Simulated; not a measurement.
# MgKBa2Ge2, r2SCAN: a self-consistent calculation at fixed positions

Program: an electronic-structure code (development build), plane waves with its own PAW datasets. The cell is a crystal's, with a point defect. It was generated, and needn't be a real material.

## Input

Lengths are in Å, energies in eV and positions fractional. Keys for the starting density, mixing and convergence are left out.

```yaml
crystal:
  lattice:
    - [4.921613, -0.001185, -0.001066]
    - [-0.001185, 4.921531, -0.000805]
    - [-0.001819, -0.001375, 8.425206]
  atoms:
    - { symbol: Mg, position: [0.00405, 0.988972, 0.998263] }
    - { symbol: K, position: [0.511789, 0.508165, 0.010978] }
    - { symbol: Ba, position: [0.494289, 0.990827, 0.651675] }
    - { symbol: Ba, position: [0.993354, 0.492792, 0.338853] }
    - { symbol: Ge, position: [0.507878, 0.996508, 0.199562] }
    - { symbol: Ge, position: [0.989878, 0.498491, 0.802799] }
kpoints:
  mp_grid: { grid: [4, 4, 2], shift: [0.0, 0.0, 0.5] }
magnetization:
  spin_polarized: false
scf:
  occupations: { method: fermi_dirac, width: 0.0958 }
  lower_state_search: "off"
hamiltonian:
  pseudopotentials: { kind: paw }
  xc: r2scan
basis:
  ecutwfc: 500
```

## Result

- Free energy: -24005.0295 eV per cell, -4000.8383 eV per atom (its zero depends on the PAW datasets)
- Energy extrapolated to zero smearing: -24004.9588 eV per cell
- Valence electrons: 67
- k-points at the start of the run: 16
- Spin: not polarised

Electrons near each atom are the smooth valence density's integral over a sphere (radii in Å: Mg 1.40, K 1.40, Ba 1.40, Ge 1.40). The spheres may overlap, only waves up to 11 Å⁻¹ are summed, and the values aren't ionic charges.

| Atom | Electrons |
|---|---|
| Mg 1 | 8.80 |
| K 2 | 7.99 |
| Ba 3 | 7.31 |
| Ba 4 | 7.33 |
| Ge 5 | 12.84 |
| Ge 6 | 12.81 |

Long-wave Fourier components of the smooth valence density, as its integral over the cell times exp(-iG·r), in electrons:

| h k l | d, Å | Re | Im |
|---|---|---|---|
| 0 0 1 | 8.425 | 16.8 | -0.81 |
| 1 0 0 | 4.922 | 1.45 | 1.71 |
| 0 1 0 | 4.921 | 1.44 | 1.17 |
| 1 0 -1 | 4.250 | 1.92 | -12.7 |
| 0 1 -1 | 4.250 | 1.37 | 13.2 |
| 0 1 1 | 4.249 | 1.16 | -11.4 |
| 1 0 1 | 4.249 | 2.39 | 14.0 |
| 0 0 2 | 4.213 | -8.29 | -0.68 |
| 1 -1 0 | 3.481 | -16.5 | -0.55 |
| 1 1 0 | 3.479 | -16.5 | -1.61 |
| 1 -1 -1 | 3.217 | 9.36 | -0.70 |
| 1 -1 1 | 3.217 | 11.7 | -0.94 |
| 1 1 -1 | 3.216 | 9.56 | -0.02 |
| 1 1 1 | 3.215 | 11.4 | -0.19 |

This state isn't known to be the ground state.
